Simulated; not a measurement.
# Tl6Pt6, r2SCAN: a self-consistent calculation at fixed positions

Program: an electronic-structure code (development build), plane waves with its own PAW datasets. The cell is a slab in vacuum. It was generated, and needn't be a real material.

## Input

Lengths are in Å, energies in eV and positions fractional. Keys for the starting density, mixing and convergence are left out.

```yaml
crystal:
  lattice:
    - [5.499533, 0.0, 0.0]
    - [0.312512, 4.471241, 0.0]
    - [0.0, 0.0, 24.96988146]
  atoms:
    - { symbol: Tl, position: [0.856944, 0.968977, 0.43980318] }
    - { symbol: Tl, position: [0.450706, 0.909205, 0.62556954] }
    - { symbol: Tl, position: [0.37309, 0.969378, 0.44037531] }
    - { symbol: Tl, position: [0.92445, 0.894986, 0.62808761] }
    - { symbol: Tl, position: [0.607164, 0.985446, 0.34041011] }
    - { symbol: Tl, position: [0.145895, 0.922274, 0.53417171] }
    - { symbol: Pt, position: [0.105647, 0.989016, 0.34458589] }
    - { symbol: Pt, position: [0.652456, 0.947237, 0.5334504] }
    - { symbol: Pt, position: [0.61653, 0.464446, 0.40742316] }
    - { symbol: Pt, position: [0.183747, 0.413988, 0.59897521] }
    - { symbol: Pt, position: [0.124938, 0.445828, 0.46921323] }
    - { symbol: Pt, position: [0.706554, 0.400543, 0.65958989] }
kpoints:
  mp_grid: { grid: [4, 4, 1], shift: [0.0, 0.5, 0.0] }
magnetization:
  spin_polarized: false
scf:
  occupations: { method: cold, width: 0.0706 }
  lower_state_search: "off"
hamiltonian:
  pseudopotentials: { kind: paw }
  xc: r2scan
efield:
  axis: 3
  dipole_correction: true
  amplitude: -0.085
basis:
  ecutwfc: 500
```

## Result

- Free energy: -143961.1802 eV per cell, -11996.7650 eV per atom (its zero depends on the PAW datasets)
- Energy extrapolated to zero smearing: -143961.1820 eV per cell
- Valence electrons: 186
- k-points at the start of the run: 8
- Spin: not polarised

Electrons near each atom are the smooth valence density's integral over a sphere (radii in Å: Tl 1.40, Pt 1.40). The spheres may overlap, only waves up to 11 Å⁻¹ are summed, and the values aren't ionic charges.

| Atom | Electrons |
|---|---|
| Tl 1 | 11.74 |
| Tl 2 | 11.65 |
| Tl 3 | 11.77 |
| Tl 4 | 11.70 |
| Tl 5 | 11.43 |
| Tl 6 | 11.73 |
| Pt 7 | 16.87 |
| Pt 8 | 17.17 |
| Pt 9 | 17.06 |
| Pt 10 | 17.03 |
| Pt 11 | 17.06 |
| Pt 12 | 16.94 |

Long-wave Fourier components of the smooth valence density, as its integral over the cell times exp(-iG·r), in electrons:

| h k l | d, Å | Re | Im |
|---|---|---|---|
| 0 0 1 | 24.970 | -145 | 2.00 |
| 0 0 2 | 12.485 | 54.3 | -2.42 |
| 0 0 3 | 8.323 | 22.7 | -0.81 |
| 0 0 4 | 6.242 | -43.7 | 8.41 |
| 1 0 0 | 5.486 | 1.54 | 3.82 |
| 1 0 1 | 5.358 | -7.45 | 1.84 |
| 1 0 -1 | 5.358 | 2.38 | 0.87 |
| 1 0 2 | 5.023 | 5.29 | -14.5 |
| 1 0 -2 | 5.023 | 4.14 | -7.88 |
| 0 0 5 | 4.994 | 18.3 | -17.3 |
| 1 0 3 | 4.581 | 4.31 | 21.9 |
| 1 0 -3 | 4.581 | -17.4 | 7.71 |
| 0 1 0 | 4.471 | 28.2 | 1.86 |
| 0 1 1 | 4.401 | -19.3 | -20.4 |

This state isn't known to be the ground state.
